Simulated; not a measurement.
# Ge2Lu2Na2, HSE06: a self-consistent calculation at fixed positions

Program: an electronic-structure code (development build), plane waves with its own PAW datasets. The cell is a known structure type with other elements put in, at an estimated volume. It was generated, and needn't be a real material.

## Input

Lengths are in Å, energies in eV and positions fractional. Keys for the starting density, mixing and convergence are left out.

```yaml
crystal:
  lattice:
    - [4.437957, 0.0, 0.0]
    - [0.0, 4.437957, 0.0]
    - [0.0, 0.0, 7.919633]
  atoms:
    - { symbol: Ge, position: [0.75, 0.25, 0.0] }
    - { symbol: Ge, position: [0.25, 0.75, 0.0] }
    - { symbol: Lu, position: [0.25, 0.25, 0.223] }
    - { symbol: Lu, position: [0.75, 0.75, 0.777] }
    - { symbol: Na, position: [0.25, 0.25, 0.622] }
    - { symbol: Na, position: [0.75, 0.75, 0.378] }
kpoints:
  mp_grid: { grid: [3, 3, 1], shift: [0, 0, 0] }
magnetization:
  spin_polarized: false
scf:
  occupations: { method: fermi_dirac, width: 0.0322 }
hamiltonian:
  pseudopotentials: { kind: paw }
  xc: hse06
basis:
  ecutwfc: 420
```

## Result

The hybrid ran on the mesh above. Its free energy and density were then corrected to a 4×4×3 mesh, by adding the change that a PBE run showed between the two meshes.

- Free energy: -41028.8265 eV per cell, -6838.1377 eV per atom (its zero depends on the PAW datasets)
- Valence electrons: 96
- k-points at the start of the run: 3
- Spin: not polarised

Electrons near each atom are the smooth valence density's integral over a sphere (radii in Å: Ge 1.40, Lu 1.40, Na 1.40). The spheres may overlap, only waves up to 11 Å⁻¹ are summed, and the values aren't ionic charges.

| Atom | Electrons |
|---|---|
| Ge 1 | 12.96 |
| Ge 2 | 12.96 |
| Lu 3 | 22.79 |
| Lu 4 | 22.79 |
| Na 5 | 8.36 |
| Na 6 | 8.36 |

Long-wave Fourier components of the smooth valence density, as its integral over the cell times exp(-iG·r), in electrons:

| h k l | d, Å | Re | Im |
|---|---|---|---|
| 0 0 1 | 7.920 | 22.0 | 0.00 |
| 0 0 2 | 3.960 | -14.1 | 0.00 |
| 0 1 1 | 3.872 | -28.1 | 0.00 |
| 0 1 -1 | 3.872 | 28.1 | 0.00 |
| 1 0 1 | 3.872 | -28.1 | 0.00 |
| 1 0 -1 | 3.872 | 28.1 | 0.00 |
| 1 1 0 | 3.138 | -28.5 | 0.00 |
| 1 -1 0 | 3.138 | 28.5 | 0.00 |
| 0 1 2 | 2.955 | -24.6 | 0.00 |
| 0 1 -2 | 2.955 | 24.6 | 0.00 |
| 1 0 2 | 2.955 | -24.6 | 0.00 |
| 1 0 -2 | 2.955 | 24.6 | 0.00 |
| 1 1 1 | 2.917 | 22.7 | 0.00 |
| 1 1 -1 | 2.917 | 22.7 | 0.00 |

This state isn't known to be the ground state.
